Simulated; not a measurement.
# Sb2Na6, r2SCAN: a self-consistent calculation at fixed positions

Program: an electronic-structure code (development build), plane waves with its own PAW datasets. The cell is disordered. It was generated, and needn't be a real material.

## Input

Lengths are in Å, energies in eV and positions fractional. Keys for the starting density, mixing and convergence are left out.

```yaml
crystal:
  lattice:
    - [6.080287, -0.824908, -0.702586]
    - [0.469974, 7.08885, 0.344213]
    - [-0.913149, -0.369598, 6.121975]
  atoms:
    - { symbol: Sb, position: [0.195508, 0.29345, 0.437011] }
    - { symbol: Sb, position: [0.341103, 0.637154, 0.234027] }
    - { symbol: Na, position: [0.465399, 0.055379, 0.135222] }
    - { symbol: Na, position: [0.95119, 0.127352, 0.84004] }
    - { symbol: Na, position: [0.553538, 0.770528, 0.736642] }
    - { symbol: Na, position: [0.961672, 0.884994, 0.334581] }
    - { symbol: Na, position: [0.035486, 0.583325, 0.74339] }
    - { symbol: Na, position: [0.754874, 0.461191, 0.117547] }
kpoints:
  mp_grid: { grid: [3, 3, 3], shift: [0.0, 0.0, 0.0] }
magnetization:
  spin_polarized: false
scf:
  occupations: { method: gaussian, width: 0.0474 }
  lower_state_search: "off"
hamiltonian:
  pseudopotentials: { kind: paw }
  xc: r2scan
basis:
  ecutwfc: 500
```

## Result

- Free energy: -21931.2112 eV per cell, -2741.4014 eV per atom (its zero depends on the PAW datasets)
- Energy extrapolated to zero smearing: -21931.2086 eV per cell
- Valence electrons: 84
- k-points at the start of the run: 14
- Spin: not polarised

Electrons near each atom are the smooth valence density's integral over a sphere (radii in Å: Sb 1.40, Na 1.40). The spheres may overlap, only waves up to 11 Å⁻¹ are summed, and the values aren't ionic charges.

| Atom | Electrons |
|---|---|
| Sb 1 | 13.04 |
| Sb 2 | 13.08 |
| Na 3 | 8.21 |
| Na 4 | 8.21 |
| Na 5 | 8.23 |
| Na 6 | 8.24 |
| Na 7 | 8.25 |
| Na 8 | 8.24 |

Long-wave Fourier components of the smooth valence density, as the integral over the cell of the density times exp(-iG·r), in electrons:

| h k l | d, Å | Re | Im |
|---|---|---|---|
| 0 1 0 | 7.088 | -6.77 | 4.34 |
| 0 0 1 | 6.000 | -0.21 | -13.5 |
| 1 0 0 | 5.961 | 5.47 | -11.6 |
| 1 0 -1 | 4.888 | 3.02 | 3.82 |
| 1 -1 0 | 4.757 | 2.33 | 15.5 |
| 0 1 -1 | 4.675 | 2.56 | -0.23 |
| 0 1 1 | 4.489 | 0.48 | 4.37 |
| 1 1 0 | 4.389 | -3.91 | -4.62 |
| 1 -1 -1 | 4.088 | -7.23 | -5.20 |
| 1 1 -1 | 3.963 | 2.87 | 0.86 |
| 1 0 1 | 3.780 | -17.8 | 22.1 |
| 0 2 0 | 3.544 | -1.28 | -10.3 |
| 1 -1 1 | 3.448 | -22.8 | -9.64 |
| 1 1 1 | 3.233 | 13.9 | -15.6 |

This state isn't known to be the ground state.
